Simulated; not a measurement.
# O, PBE: a self-consistent calculation at fixed positions

Program: an electronic-structure code (development build), plane waves with its own PAW datasets. The cell is a known structure type with other elements put in, at an estimated volume. It was generated, and needn't be a real material.

## Input

Lengths are in Å, energies in eV and positions fractional. Keys for the starting density, mixing and convergence are left out.

```yaml
crystal:
  lattice:
    - [-1.267164, 1.267164, 1.267164]
    - [1.267164, -1.267164, 1.267164]
    - [1.267164, 1.267164, -1.267164]
  atoms:
    - { symbol: O, position: [0.0, 0.0, 0.0] }
kpoints:
  mp_grid: { grid: [10, 10, 10], shift: [0.5, 0.5, 0.5] }
magnetization:
  spin_polarized: false
scf:
  occupations: { method: fermi_dirac }
  lower_state_search: "off"
hamiltonian:
  pseudopotentials: { kind: paw }
  xc: pbe
basis:
  ecutwfc: 420
```

## Result

- Free energy: -562.4335 eV per cell, -562.4335 eV per atom (its zero depends on the PAW datasets)
- Energy extrapolated to zero smearing: -562.4182 eV per cell
- Valence electrons: 6
- k-points at the start of the run: 44
- Spin: not polarised

Electrons near each atom are the smooth valence density's integral over a sphere (radii in Å: O 0.95). The spheres may overlap, only waves up to 11 Å⁻¹ are summed, and the values aren't ionic charges.

| Atom | Electrons |
|---|---|
| O 1 | 5.10 |

Long-wave Fourier components of the smooth valence density, as its integral over the cell times exp(-iG·r), in electrons:

| h k l | d, Å | Re | Im |
|---|---|---|---|
| 0 0 1 | 1.792 | 2.41 | 0.00 |
| 0 1 0 | 1.792 | 2.41 | 0.00 |
| 0 1 -1 | 1.792 | 2.41 | 0.00 |
| 1 0 0 | 1.792 | 2.41 | 0.00 |
| 1 0 -1 | 1.792 | 2.41 | 0.00 |
| 1 -1 0 | 1.792 | 2.41 | 0.00 |
| 1 1 -1 | 1.267 | 1.14 | 0.00 |
| 1 -1 1 | 1.267 | 1.14 | 0.00 |
| 1 -1 -1 | 1.267 | 1.14 | 0.00 |
| 0 1 1 | 1.035 | 0.60 | 0.00 |
| 0 1 -2 | 1.035 | 0.60 | 0.00 |
| 0 2 -1 | 1.035 | 0.60 | 0.00 |
| 1 0 1 | 1.035 | 0.60 | 0.00 |
| 1 0 -2 | 1.035 | 0.60 | 0.00 |

This state isn't known to be the ground state.
